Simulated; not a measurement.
# Br2F6Cs2Sb2, a composed functional: a self-consistent calculation at fixed positions

Program: an electronic-structure code (development build), plane waves with its own PAW datasets. The cell is a known structure type with other elements put in, then strained and with its atoms displaced. It was generated, and needn't be a real material.

## Input

Lengths are in Å, energies in eV and positions fractional. Keys for the starting density, mixing and convergence are left out.

```yaml
crystal:
  lattice:
    - [7.944153, 0.018139, -0.048996]
    - [-1.072339, 4.469454, 0.0151]
    - [-3.185004, -2.485604, 8.441581]
  atoms:
    - { symbol: Br, position: [0.767081, 0.416241, 0.055584] }
    - { symbol: Br, position: [0.242403, 0.617138, 0.935967] }
    - { symbol: F, position: [0.46958, 0.369473, 0.324887] }
    - { symbol: F, position: [0.563739, 0.626747, 0.662919] }
    - { symbol: Cs, position: [0.67758, 0.027336, 0.344119] }
    - { symbol: Cs, position: [0.307478, 0.003624, 0.658263] }
    - { symbol: Sb, position: [0.156836, 0.336084, 0.218846] }
    - { symbol: Sb, position: [0.825251, 0.670729, 0.769649] }
    - { symbol: F, position: [0.142722, 0.356596, 0.419205] }
    - { symbol: F, position: [0.85762, 0.665008, 0.559896] }
    - { symbol: F, position: [0.269594, 0.782794, 0.290253] }
    - { symbol: F, position: [0.752303, 0.241196, 0.681963] }
kpoints:
  mp_grid: { grid: [3, 4, 2], shift: [0.0, 0.5, 0.5] }
magnetization:
  spin_polarized: false
scf:
  occupations: { method: fermi_dirac, width: 0.0921 }
  lower_state_search: "off"
hamiltonian:
  pseudopotentials: { kind: paw }
  xc: { exchange: { rpbe: 0.44, rpw86: 0.56 }, correlation: lyp }
basis:
  ecutwfc: 420
```

## Result

- Free energy: -34931.9631 eV per cell, -2910.9969 eV per atom (its zero depends on the PAW datasets)
- Energy extrapolated to zero smearing: -34931.9631 eV per cell
- Valence electrons: 104
- k-points at the start of the run: 12
- Spin: not polarised

Electrons near each atom are the smooth valence density's integral over a sphere (radii in Å: Br 1.40, F 0.96, Cs 1.40, Sb 1.40). The spheres may overlap, only waves up to 11 Å⁻¹ are summed, and the values aren't ionic charges.

| Atom | Electrons |
|---|---|
| Br 1 | 6.03 |
| Br 2 | 6.05 |
| F 3 | 6.67 |
| F 4 | 6.75 |
| Cs 5 | 6.71 |
| Cs 6 | 6.68 |
| Sb 7 | 13.15 |
| Sb 8 | 13.37 |
| F 9 | 6.74 |
| F 10 | 6.69 |
| F 11 | 6.73 |
| F 12 | 6.77 |

Long-wave Fourier components of the smooth valence density, as its integral over the cell times exp(-iG·r), in electrons:

| h k l | d, Å | Re | Im |
|---|---|---|---|
| 0 0 1 | 8.427 | -15.8 | -0.99 |
| 1 0 0 | 7.070 | 3.23 | 1.87 |
| 1 0 -1 | 6.981 | 32.3 | -3.15 |
| 1 0 1 | 4.580 | -22.7 | -2.28 |
| 1 0 -2 | 4.508 | -6.51 | 2.82 |
| 0 1 -1 | 4.350 | 18.1 | 0.36 |
| 1 -1 0 | 4.326 | 2.29 | -1.41 |
| 0 1 0 | 4.292 | -22.2 | 0.33 |
| 0 0 2 | 4.213 | -25.8 | -2.12 |
| 1 -1 1 | 3.905 | 15.3 | 4.02 |
| 2 0 -1 | 3.864 | 16.5 | 4.34 |
| 1 -1 -1 | 3.794 | -25.8 | -1.75 |
| 0 1 -2 | 3.545 | 0.97 | 0.20 |
| 2 0 0 | 3.535 | -26.8 | -1.47 |

This state isn't known to be the ground state.
